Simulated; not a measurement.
# SnHfRh, PBE: a self-consistent calculation at fixed positions

Program: an electronic-structure code (development build), plane waves with its own PAW datasets. The cell is a known structure type with other elements put in, at an estimated volume. It was generated, and needn't be a real material.

## Input

Lengths are in Å, energies in eV and positions fractional. Keys for the starting density, mixing and convergence are left out.

```yaml
crystal:
  lattice:
    - [0.0, 3.099569, 3.099569]
    - [3.099569, 0.0, 3.099569]
    - [3.099569, 3.099569, 0.0]
  atoms:
    - { symbol: Sn, position: [0.25, 0.25, 0.25] }
    - { symbol: Hf, position: [0.0, 0.0, 0.0] }
    - { symbol: Rh, position: [0.5, 0.5, 0.5] }
kpoints:
  mp_grid: { grid: [5, 5, 5], shift: [0.0, 0.0, 0.0] }
magnetization:
  spin_polarized: false
scf:
  occupations: { method: fermi_dirac }
  lower_state_search: "off"
hamiltonian:
  pseudopotentials: { kind: paw }
  xc: pbe
basis:
  ecutwfc: 420
```

## Result

- Free energy: -28148.3051 eV per cell, -9382.7684 eV per atom (its zero depends on the PAW datasets)
- Energy extrapolated to zero smearing: -28148.2815 eV per cell
- Valence electrons: 57
- k-points at the start of the run: 10
- Spin: not polarised

Electrons near each atom are the smooth valence density's integral over a sphere (radii in Å: Sn 1.40, Hf 1.40, Rh 1.40). The spheres may overlap, only waves up to 11 Å⁻¹ are summed, and the values aren't ionic charges.

| Atom | Electrons |
|---|---|
| Sn 1 | 12.88 |
| Hf 2 | 24.03 |
| Rh 3 | 16.31 |

Long-wave Fourier components of the smooth valence density, as the integral over the cell of the density times exp(-iG·r), in electrons:

| h k l | d, Å | Re | Im |
|---|---|---|---|
| 0 0 1 | 3.579 | 7.00 | -9.34 |
| 0 1 0 | 3.579 | 7.00 | -9.34 |
| 1 0 0 | 3.579 | 7.00 | -9.34 |
| 1 1 1 | 3.579 | 7.00 | 9.34 |
| 0 1 1 | 3.100 | 20.2 | 0.00 |
| 1 0 1 | 3.100 | 20.2 | 0.00 |
| 1 1 0 | 3.100 | 20.2 | 0.00 |
| 0 1 -1 | 2.192 | 26.8 | 0.00 |
| 1 0 -1 | 2.192 | 26.8 | 0.00 |
| 1 1 2 | 2.192 | 26.8 | 0.00 |
| 1 -1 0 | 2.192 | 26.8 | 0.00 |
| 1 2 1 | 2.192 | 26.8 | 0.00 |
| 2 1 1 | 2.192 | 26.8 | 0.00 |
| 0 1 2 | 1.869 | 5.26 | 4.65 |

This state isn't known to be the ground state.
